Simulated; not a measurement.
# YPd2O8K3, r2SCAN: a self-consistent calculation at fixed positions

Program: an electronic-structure code (development build), plane waves with its own PAW datasets. The cell is a known structure type with other elements put in, at an estimated volume. It was generated, and needn't be a real material.

## Input

Lengths are in Å, energies in eV and positions fractional. Keys for the starting density, mixing and convergence are left out.

```yaml
crystal:
  lattice:
    - [5.902979, 0.0, 0.0]
    - [-2.95149, 5.112133, 0.0]
    - [0.0, 0.0, 7.647741]
  atoms:
    - { symbol: "Y", position: [0.0, 0.0, 0.5] }
    - { symbol: Pd, position: [0.6667, 0.3333, 0.7485] }
    - { symbol: Pd, position: [0.3333, 0.6667, 0.2515] }
    - { symbol: O, position: [0.6667, 0.3333, 0.9587] }
    - { symbol: O, position: [0.3333, 0.6667, 0.0413] }
    - { symbol: O, position: [0.3504, 0.1752, 0.6735] }
    - { symbol: O, position: [0.8248, 0.1752, 0.6735] }
    - { symbol: O, position: [0.8248, 0.6496, 0.6735] }
    - { symbol: O, position: [0.1752, 0.3504, 0.3265] }
    - { symbol: O, position: [0.1752, 0.8248, 0.3265] }
    - { symbol: O, position: [0.6496, 0.8248, 0.3265] }
    - { symbol: K, position: [0.6667, 0.3333, 0.2931] }
    - { symbol: K, position: [0.3333, 0.6667, 0.7069] }
    - { symbol: K, position: [0.0, 0.0, 0.0] }
kpoints:
  mp_grid: { grid: [4, 4, 3], shift: [0.0, 0.0, 0.0] }
magnetization:
  spin_polarized: false
scf:
  occupations: { method: fermi_dirac }
  lower_state_search: "off"
hamiltonian:
  pseudopotentials: { kind: paw }
  xc: r2scan
basis:
  ecutwfc: 500
```

## Result

- Free energy: -26996.9822 eV per cell, -1928.3559 eV per atom (its zero depends on the PAW datasets)
- Energy extrapolated to zero smearing: -26996.8411 eV per cell
- Valence electrons: 122
- k-points at the start of the run: 17
- Spin: not polarised

Electrons near each atom are the smooth valence density's integral over a sphere (radii in Å: Y 1.40, Pd 1.40, O 0.95, K 1.40). The spheres may overlap, only waves up to 11 Å⁻¹ are summed, and the values aren't ionic charges.

| Atom | Electrons |
|---|---|
| Y 1 | 9.07 |
| Pd 2 | 20.00 |
| Pd 3 | 20.00 |
| O 4 | 5.88 |
| O 5 | 5.88 |
| O 6 | 5.83 |
| O 7 | 5.83 |
| O 8 | 5.83 |
| O 9 | 5.83 |
| O 10 | 5.83 |
| O 11 | 5.83 |
| K 12 | 7.86 |
| K 13 | 7.86 |
| K 14 | 7.80 |

Long-wave Fourier components of the smooth valence density, as its integral over the cell times exp(-iG·r), in electrons:

| h k l | d, Å | Re | Im |
|---|---|---|---|
| 0 0 1 | 7.648 | -11.0 | 0.00 |
| 0 1 0 | 5.112 | -8.87 | 0.00 |
| 1 0 0 | 5.112 | -8.87 | 0.00 |
| 1 -1 0 | 5.112 | -8.89 | 0.00 |
| 0 1 1 | 4.250 | 19.2 | 0.00 |
| 0 1 -1 | 4.250 | -30.4 | 0.00 |
| 1 0 1 | 4.250 | -30.4 | 0.00 |
| 1 0 -1 | 4.250 | 19.2 | 0.00 |
| 1 -1 1 | 4.250 | 19.2 | 0.00 |
| 1 -1 -1 | 4.250 | -30.4 | 0.00 |
| 0 0 2 | 3.824 | -32.9 | 0.00 |
| 0 1 2 | 3.062 | 21.5 | 0.00 |
| 0 1 -2 | 3.062 | 19.8 | 0.00 |
| 1 0 2 | 3.062 | 19.8 | 0.00 |

This state isn't known to be the ground state.
